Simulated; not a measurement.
# Zn8Sb8, PBE: a self-consistent calculation at fixed positions

Program: an electronic-structure code (development build), plane waves with its own PAW datasets. The cell is a slab in vacuum. It was generated, and needn't be a real material.

## Input

Lengths are in Å, energies in eV and positions fractional. Keys for the starting density, mixing and convergence are left out.

```yaml
crystal:
  lattice:
    - [7.789977, 0.0, 0.0]
    - [-0.04539, 6.178919, 0.0]
    - [0.0, 0.0, 20.627781]
  atoms:
    - { symbol: Zn, position: [0.116348, 0.547109, 0.04327] }
    - { symbol: Zn, position: [0.868297, 0.949455, 0.25202] }
    - { symbol: Zn, position: [0.387438, 0.042273, 0.152834] }
    - { symbol: Zn, position: [0.614218, 0.452017, 0.350311] }
    - { symbol: Zn, position: [0.879376, 0.444456, 0.147298] }
    - { symbol: Zn, position: [0.097906, 0.059663, 0.352975] }
    - { symbol: Zn, position: [0.62094, 0.981527, 0.049142] }
    - { symbol: Zn, position: [0.394531, 0.542025, 0.246011] }
    - { symbol: Sb, position: [0.100958, 0.832958, 0.140385] }
    - { symbol: Sb, position: [0.912817, 0.643328, 0.341618] }
    - { symbol: Sb, position: [0.412536, 0.345964, 0.055035] }
    - { symbol: Sb, position: [0.590773, 0.12903, 0.25283] }
    - { symbol: Sb, position: [0.921657, 0.124257, 0.062725] }
    - { symbol: Sb, position: [0.096201, 0.373012, 0.251073] }
    - { symbol: Sb, position: [0.580487, 0.626812, 0.142046] }
    - { symbol: Sb, position: [0.404018, 0.850165, 0.337095] }
kpoints:
  mp_grid: { grid: [3, 3, 1], shift: [0.0, 0.5, 0.0] }
magnetization:
  spin_polarized: false
scf:
  occupations: { method: fermi_dirac }
  lower_state_search: "off"
hamiltonian:
  pseudopotentials: { kind: paw }
  xc: pbe
basis:
  ecutwfc: 420
```

## Result

- Free energy: -78424.1023 eV per cell, -4901.5064 eV per atom (its zero depends on the PAW datasets)
- Energy extrapolated to zero smearing: -78424.0334 eV per cell
- Valence electrons: 216
- k-points at the start of the run: 5
- Spin: not polarised

Electrons near each atom are the smooth valence density's integral over a sphere (radii in Å: Zn 1.40, Sb 1.40). The spheres may overlap, only waves up to 11 Å⁻¹ are summed, and the values aren't ionic charges.

| Atom | Electrons |
|---|---|
| Zn 1 | 11.04 |
| Zn 2 | 11.23 |
| Zn 3 | 11.23 |
| Zn 4 | 11.02 |
| Zn 5 | 11.22 |
| Zn 6 | 10.97 |
| Zn 7 | 11.09 |
| Zn 8 | 11.30 |
| Sb 9 | 13.15 |
| Sb 10 | 13.10 |
| Sb 11 | 13.11 |
| Sb 12 | 13.20 |
| Sb 13 | 13.16 |
| Sb 14 | 13.10 |
| Sb 15 | 13.15 |
| Sb 16 | 13.07 |

Long-wave Fourier components of the smooth valence density, as its integral over the cell times exp(-iG·r), in electrons:

| h k l | d, Å | Re | Im |
|---|---|---|---|
| 0 0 1 | 20.628 | 52.9 | -157 |
| 0 0 2 | 10.314 | -43.1 | -33.5 |
| 1 0 0 | 7.790 | -1.12 | -0.25 |
| 1 0 1 | 7.287 | -0.65 | -0.05 |
| 1 0 -1 | 7.287 | -1.86 | -3.42 |
| 0 0 3 | 6.876 | 29.1 | -21.5 |
| 1 0 2 | 6.216 | 1.67 | 0.77 |
| 1 0 -2 | 6.216 | 4.32 | -3.34 |
| 0 1 0 | 6.179 | -1.03 | -0.44 |
| 0 1 1 | 5.919 | 4.08 | -10.8 |
| 0 1 -1 | 5.919 | -3.89 | -12.6 |
| 0 1 2 | 5.301 | -6.87 | -7.17 |
| 0 1 -2 | 5.301 | 9.04 | -7.22 |
| 0 0 4 | 5.157 | -16.2 | -52.7 |

This state isn't known to be the ground state.
